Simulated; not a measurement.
# Tm2Pd4, a composed functional: a self-consistent calculation at fixed positions

Program: an electronic-structure code (development build), plane waves with its own PAW datasets. The cell is disordered. It was generated, and needn't be a real material.

## Input

Lengths are in Å, energies in eV and positions fractional. Keys for the starting density, mixing and convergence are left out.

```yaml
crystal:
  lattice:
    - [5.717637, -0.211832, 0.337665]
    - [0.909223, 4.712509, -0.570617]
    - [0.536042, 0.53243, 4.053221]
  atoms:
    - { symbol: Tm, position: [0.880019, 0.96199, 0.018249] }
    - { symbol: Tm, position: [0.414716, 0.764471, 0.817939] }
    - { symbol: Pd, position: [0.65231, 0.261628, 0.570736] }
    - { symbol: Pd, position: [0.996312, 0.440584, 0.2405] }
    - { symbol: Pd, position: [0.199514, 0.292018, 0.690905] }
    - { symbol: Pd, position: [0.425919, 0.252975, 0.132545] }
kpoints:
  mp_grid: { grid: [3, 4, 5], shift: [0.5, 0.5, 0.5] }
magnetization:
  spin_polarized: false
scf:
  occupations: { method: gaussian, width: 0.1147 }
  lower_state_search: "off"
hamiltonian:
  pseudopotentials: { kind: paw }
  xc: { exchange: { rpbe: 0.38, b88: 0.62 }, correlation: pbe }
basis:
  ecutwfc: 420
```

## Result

- Free energy: -53818.8387 eV per cell, -8969.8064 eV per atom (its zero depends on the PAW datasets)
- Energy extrapolated to zero smearing: -53818.7072 eV per cell
- Valence electrons: 118
- k-points at the start of the run: 30
- Spin: not polarised

Electrons near each atom are the smooth valence density's integral over a sphere (radii in Å: Tm 1.40, Pd 1.40). The spheres may overlap, only waves up to 11 Å⁻¹ are summed, and the values aren't ionic charges.

| Atom | Electrons |
|---|---|
| Tm 1 | 21.16 |
| Tm 2 | 21.07 |
| Pd 3 | 17.80 |
| Pd 4 | 17.75 |
| Pd 5 | 17.90 |
| Pd 6 | 17.97 |

Long-wave Fourier components of the smooth valence density, as its integral over the cell times exp(-iG·r), in electrons:

| h k l | d, Å | Re | Im |
|---|---|---|---|
| 1 0 0 | 5.579 | -5.10 | -5.25 |
| 0 1 0 | 4.782 | 1.22 | -26.3 |
| 0 0 1 | 4.053 | 18.2 | 9.24 |
| 1 1 0 | 3.913 | -3.13 | 12.3 |
| 1 0 1 | 3.602 | 17.0 | -20.0 |
| 1 -1 0 | 3.402 | -0.56 | 13.9 |
| 0 1 1 | 3.104 | 5.80 | 24.6 |
| 0 1 -1 | 3.080 | 28.5 | 9.43 |
| 1 0 -1 | 3.030 | -7.05 | 16.5 |
| 1 1 1 | 3.023 | 18.4 | 22.1 |
| 2 0 0 | 2.789 | 13.2 | 20.9 |
| 1 -1 1 | 2.750 | 0.12 | 11.9 |
| 1 1 -1 | 2.645 | -11.9 | -3.78 |
| 2 1 0 | 2.572 | -28.7 | 25.3 |

This state isn't known to be the ground state.
